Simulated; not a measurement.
# LaO6N3, r2SCAN: a self-consistent calculation at fixed positions

Program: an electronic-structure code (development build), plane waves with its own PAW datasets. The cell matches entry 2203238 of the Crystallography Open Database, at 0.974 times its volume per atom.

## Input

Lengths are in Å, energies in eV and positions fractional. Keys for the starting density, mixing and convergence are left out.

```yaml
crystal:
  lattice:
    - [5.26566366, 3.04013185, 1.35340038]
    - [-5.26566366, 3.04013185, 1.35340038]
    - [0.0, -6.0802637, 1.35340038]
  atoms:
    - { symbol: La, position: [0.2723, 0.2723, 0.2723] }
    - { symbol: O, position: [0.5591, 0.15312, 0.15308] }
    - { symbol: O, position: [0.15308, 0.5591, 0.15312] }
    - { symbol: O, position: [0.15312, 0.15308, 0.5591] }
    - { symbol: O, position: [0.6049, 0.86067, 0.86063] }
    - { symbol: O, position: [0.86063, 0.6049, 0.86067] }
    - { symbol: O, position: [0.86067, 0.86063, 0.6049] }
    - { symbol: "N", position: [0.4255, 0.88584, 0.88586] }
    - { symbol: "N", position: [0.88586, 0.4255, 0.88584] }
    - { symbol: "N", position: [0.88584, 0.88586, 0.4255] }
kpoints:
  mp_grid: { grid: [5, 5, 5], shift: [0.0, 0.0, 0.0] }
magnetization:
  spin_polarized: false
scf:
  occupations: { method: gaussian, width: 0.0129 }
  lower_state_search: "off"
hamiltonian:
  pseudopotentials: { kind: paw }
  xc: r2scan
basis:
  ecutwfc: 500
```

## Result

- Free energy: -10824.4830 eV per cell, -1082.4483 eV per atom (its zero depends on the PAW datasets)
- Energy extrapolated to zero smearing: -10824.4830 eV per cell
- Valence electrons: 62
- k-points at the start of the run: 23
- Spin: not polarised

Electrons near each atom are the smooth valence density's integral over a sphere (radii in Å: La 1.40, O 0.95, N 1.02). The spheres may overlap, only waves up to 11 Å⁻¹ are summed, and the values aren't ionic charges.

| Atom | Electrons |
|---|---|
| La 1 | 8.12 |
| O 2 | 6.06 |
| O 3 | 6.06 |
| O 4 | 6.06 |
| O 5 | 6.02 |
| O 6 | 6.02 |
| O 7 | 6.02 |
| N 8 | 6.11 |
| N 9 | 6.11 |
| N 10 | 6.11 |

Long-wave Fourier components of the smooth valence density, as its integral over the cell times exp(-iG·r), in electrons:

| h k l | d, Å | Re | Im |
|---|---|---|---|
| 1 -1 0 | 5.266 | 4.89 | 0.00 |
| 0 1 -1 | 5.266 | 4.89 | 0.00 |
| 1 0 -1 | 5.266 | 4.89 | 0.00 |
| 0 0 1 | 3.709 | 4.77 | 2.14 |
| 0 1 0 | 3.709 | 4.77 | 2.14 |
| 1 0 0 | 3.709 | 4.77 | 2.14 |
| 1 -2 1 | 3.040 | -9.72 | 2.92 |
| 2 -1 -1 | 3.040 | -9.72 | -2.92 |
| 1 1 -2 | 3.040 | -9.72 | 2.92 |
| 1 -1 1 | 3.032 | -19.4 | 0.31 |
| 1 -1 -1 | 3.032 | -19.4 | -0.31 |
| 1 1 -1 | 3.032 | -19.4 | 0.31 |
| 2 -2 0 | 2.633 | 14.0 | -0.01 |
| 0 2 -2 | 2.633 | 14.0 | -0.01 |

This state isn't known to be the ground state.
